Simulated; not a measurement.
# Si3Pt6Nd3, a composed functional: a self-consistent calculation at fixed positions

Program: an electronic-structure code (development build), plane waves with its own PAW datasets. The cell is a known structure type with other elements put in, at an estimated volume. It was generated, and needn't be a real material.

## Input

Lengths are in Å, energies in eV and positions fractional. Keys for the starting density, mixing and convergence are left out.

```yaml
crystal:
  lattice:
    - [2.807241, 4.862279, 0.0]
    - [-2.807241, 4.862279, 0.0]
    - [0.0, 0.0, 8.156329]
  atoms:
    - { symbol: Si, position: [0.5, 0.5, 0.5] }
    - { symbol: Si, position: [0.5, 0.0, 0.83333] }
    - { symbol: Si, position: [0.0, 0.5, 0.16667] }
    - { symbol: Pt, position: [0.1502, 0.1502, 0.0] }
    - { symbol: Pt, position: [0.8498, 0.3004, 0.33333] }
    - { symbol: Pt, position: [0.6996, 0.1502, 0.66667] }
    - { symbol: Pt, position: [0.8498, 0.8498, 0.0] }
    - { symbol: Pt, position: [0.1502, 0.6996, 0.33333] }
    - { symbol: Pt, position: [0.3004, 0.8498, 0.66667] }
    - { symbol: Nd, position: [0.5, 0.5, 0.0] }
    - { symbol: Nd, position: [0.5, 0.0, 0.33333] }
    - { symbol: Nd, position: [0.0, 0.5, 0.66667] }
kpoints:
  mp_grid: { grid: [4, 4, 3], shift: [0.0, 0.0, 0.5] }
magnetization:
  spin_polarized: false
scf:
  occupations: { method: cold, width: 0.0344 }
  lower_state_search: "off"
hamiltonian:
  pseudopotentials: { kind: paw }
  xc: { exchange: { pbe: 0.8, b88: 0.2 }, correlation: pbe }
basis:
  ecutwfc: 420
```

## Result

- Free energy: -99108.2573 eV per cell, -8259.0214 eV per atom (its zero depends on the PAW datasets)
- Energy extrapolated to zero smearing: -99108.2542 eV per cell
- Valence electrons: 162
- k-points at the start of the run: 8
- Spin: not polarised

Electrons near each atom are the smooth valence density's integral over a sphere (radii in Å: Si 1.40, Pt 1.40, Nd 1.40). The spheres may overlap, only waves up to 11 Å⁻¹ are summed, and the values aren't ionic charges.

| Atom | Electrons |
|---|---|
| Si 1 | 5.05 |
| Si 2 | 5.05 |
| Si 3 | 5.05 |
| Pt 4 | 17.32 |
| Pt 5 | 17.32 |
| Pt 6 | 17.32 |
| Pt 7 | 17.32 |
| Pt 8 | 17.32 |
| Pt 9 | 17.32 |
| Nd 10 | 11.53 |
| Nd 11 | 11.54 |
| Nd 12 | 11.54 |

Long-wave Fourier components of the smooth valence density, as its integral over the cell times exp(-iG·r), in electrons:

| h k l | d, Å | Re | Im |
|---|---|---|---|
| 0 1 0 | 4.862 | 12.7 | 0.00 |
| 1 0 0 | 4.862 | 12.7 | 0.00 |
| 1 1 0 | 4.862 | 12.7 | 0.00 |
| 0 1 1 | 4.176 | 5.37 | 9.30 |
| 0 1 -1 | 4.176 | 5.37 | -9.30 |
| 1 0 1 | 4.176 | 5.37 | -9.30 |
| 1 0 -1 | 4.176 | 5.37 | 9.30 |
| 1 1 1 | 4.176 | -10.7 | 0.00 |
| 1 1 -1 | 4.176 | -10.7 | 0.00 |
| 0 1 2 | 3.125 | 2.06 | -3.57 |
| 0 1 -2 | 3.125 | 2.06 | 3.57 |
| 1 0 2 | 3.125 | 2.06 | 3.57 |
| 1 0 -2 | 3.125 | 2.06 | -3.57 |
| 1 1 2 | 3.125 | -4.12 | 0.00 |

This state isn't known to be the ground state.
